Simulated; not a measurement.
# DyCoO3, r2SCAN: a self-consistent calculation at fixed positions

Program: an electronic-structure code (development build), plane waves with its own PAW datasets. The cell is a known structure type with other elements put in, at an estimated volume. It was generated, and needn't be a real material.

## Input

Lengths are in Å, energies in eV and positions fractional. Keys for the starting density, mixing and convergence are left out.

```yaml
crystal:
  lattice:
    - [3.7258882, 0.0, 0.0]
    - [0.0, 3.7258882, 0.0]
    - [0.0, 0.0, 3.7258882]
  atoms:
    - { symbol: Dy, position: [0.0, 0.0, 0.0] }
    - { symbol: Co, position: [0.5, 0.5, 0.5] }
    - { symbol: O, position: [0.5, 0.5, 0.0] }
    - { symbol: O, position: [0.0, 0.5, 0.5] }
    - { symbol: O, position: [0.5, 0.0, 0.5] }
kpoints:
  mp_grid: { grid: [5, 5, 5], shift: [0.5, 0.5, 0.5] }
magnetization:
  spin_polarized: false
scf:
  occupations: { method: fermi_dirac, width: 0.1145 }
  lower_state_search: standard
hamiltonian:
  pseudopotentials: { kind: paw }
  xc: r2scan
basis:
  ecutwfc: 500
```

## Result

- Free energy: -17454.5484 eV per cell, -3490.9097 eV per atom (its zero depends on the PAW datasets)
- Energy extrapolated to zero smearing: -17454.3894 eV per cell
- Valence electrons: 55
- k-points at the start of the run: 63 (the crystal's symmetry wasn't imposed)
- Spin: not polarised

Electrons near each atom are the smooth valence density's integral over a sphere (radii in Å: Dy 1.40, Co 1.39, O 0.95). The spheres may overlap, only waves up to 11 Å⁻¹ are summed, and the values aren't ionic charges.

| Atom | Electrons |
|---|---|
| Dy 1 | 17.68 |
| Co 2 | 18.37 |
| O 3 | 5.77 |
| O 4 | 5.77 |
| O 5 | 5.77 |

Long-wave Fourier components of the smooth valence density, as the integral over the cell of the density times exp(-iG·r), in electrons:

| h k l | d, Å | Re | Im |
|---|---|---|---|
| 0 0 1 | 3.726 | -4.30 | 0.00 |
| 0 1 0 | 3.726 | -4.30 | 0.00 |
| 1 0 0 | 3.726 | -4.30 | 0.00 |
| 0 1 1 | 2.635 | 18.8 | 0.00 |
| 0 1 -1 | 2.635 | 18.8 | 0.00 |
| 1 0 1 | 2.635 | 18.8 | 0.00 |
| 1 0 -1 | 2.635 | 18.8 | 0.00 |
| 1 1 0 | 2.635 | 18.8 | 0.00 |
| 1 -1 0 | 2.635 | 18.8 | 0.00 |
| 1 1 1 | 2.151 | 9.29 | 0.00 |
| 1 1 -1 | 2.151 | 9.29 | 0.00 |
| 1 -1 1 | 2.151 | 9.29 | 0.00 |
| 1 -1 -1 | 2.151 | 9.29 | 0.00 |
| 0 0 2 | 1.863 | 24.9 | 0.00 |

This state isn't known to be the ground state. Spin polarisation was switched off, and a magnetic state may lie much lower.
